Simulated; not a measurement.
# SeRb2Br6, a composed functional: a self-consistent calculation at fixed positions

Program: an electronic-structure code (development build), plane waves with its own PAW datasets. The cell is a known structure type with other elements put in, at an estimated volume. It was generated, and needn't be a real material.

## Input

Lengths are in Å, energies in eV and positions fractional. Keys for the starting density, mixing and convergence are left out.

```yaml
crystal:
  lattice:
    - [0.0, 5.123033, 5.123033]
    - [5.123033, 0.0, 5.123033]
    - [5.123033, 5.123033, 0.0]
  atoms:
    - { symbol: Se, position: [0.0, 0.0, 0.0] }
    - { symbol: Rb, position: [0.25, 0.25, 0.25] }
    - { symbol: Rb, position: [0.75, 0.75, 0.75] }
    - { symbol: Br, position: [0.76, 0.24, 0.24] }
    - { symbol: Br, position: [0.24, 0.76, 0.24] }
    - { symbol: Br, position: [0.24, 0.76, 0.76] }
    - { symbol: Br, position: [0.76, 0.24, 0.76] }
    - { symbol: Br, position: [0.24, 0.24, 0.76] }
    - { symbol: Br, position: [0.76, 0.76, 0.24] }
kpoints:
  mp_grid: { grid: [3, 3, 3], shift: [0.0, 0.0, 0.0] }
magnetization:
  spin_polarized: false
scf:
  occupations: { method: fermi_dirac }
  lower_state_search: "off"
hamiltonian:
  pseudopotentials: { kind: paw }
  xc: { exchange: r2scan, correlation: pbe }
basis:
  ecutwfc: 500
```

## Result

- Free energy: -28796.4540 eV per cell, -3199.6060 eV per atom (its zero depends on the PAW datasets)
- Energy extrapolated to zero smearing: -28796.4540 eV per cell
- Valence electrons: 76
- k-points at the start of the run: 4
- Spin: not polarised

Electrons near each atom are the smooth valence density's integral over a sphere (radii in Å: Se 1.40, Rb 1.40, Br 1.40). The spheres may overlap, only waves up to 11 Å⁻¹ are summed, and the values aren't ionic charges.

| Atom | Electrons |
|---|---|
| Se 1 | 15.05 |
| Rb 2 | 7.47 |
| Rb 3 | 7.47 |
| Br 4 | 6.15 |
| Br 5 | 6.15 |
| Br 6 | 6.15 |
| Br 7 | 6.15 |
| Br 8 | 6.15 |
| Br 9 | 6.15 |

Long-wave Fourier components of the smooth valence density, as its integral over the cell times exp(-iG·r), in electrons:

| h k l | d, Å | Re | Im |
|---|---|---|---|
| 0 0 1 | 5.916 | 16.2 | 0.00 |
| 0 1 0 | 5.916 | 16.2 | 0.00 |
| 1 0 0 | 5.916 | 16.2 | 0.00 |
| 1 1 1 | 5.916 | 16.2 | 0.00 |
| 0 1 1 | 5.123 | 10.8 | 0.00 |
| 1 0 1 | 5.123 | 10.8 | 0.00 |
| 1 1 0 | 5.123 | 10.8 | 0.00 |
| 0 1 -1 | 3.623 | 14.3 | 0.00 |
| 1 0 -1 | 3.623 | 14.3 | 0.00 |
| 1 1 2 | 3.623 | 14.3 | 0.00 |
| 1 2 1 | 3.623 | 14.3 | 0.00 |
| 1 -1 0 | 3.623 | 14.3 | 0.00 |
| 2 1 1 | 3.623 | 14.3 | 0.00 |
| 0 1 2 | 3.089 | 10.5 | 0.00 |

This state isn't known to be the ground state.
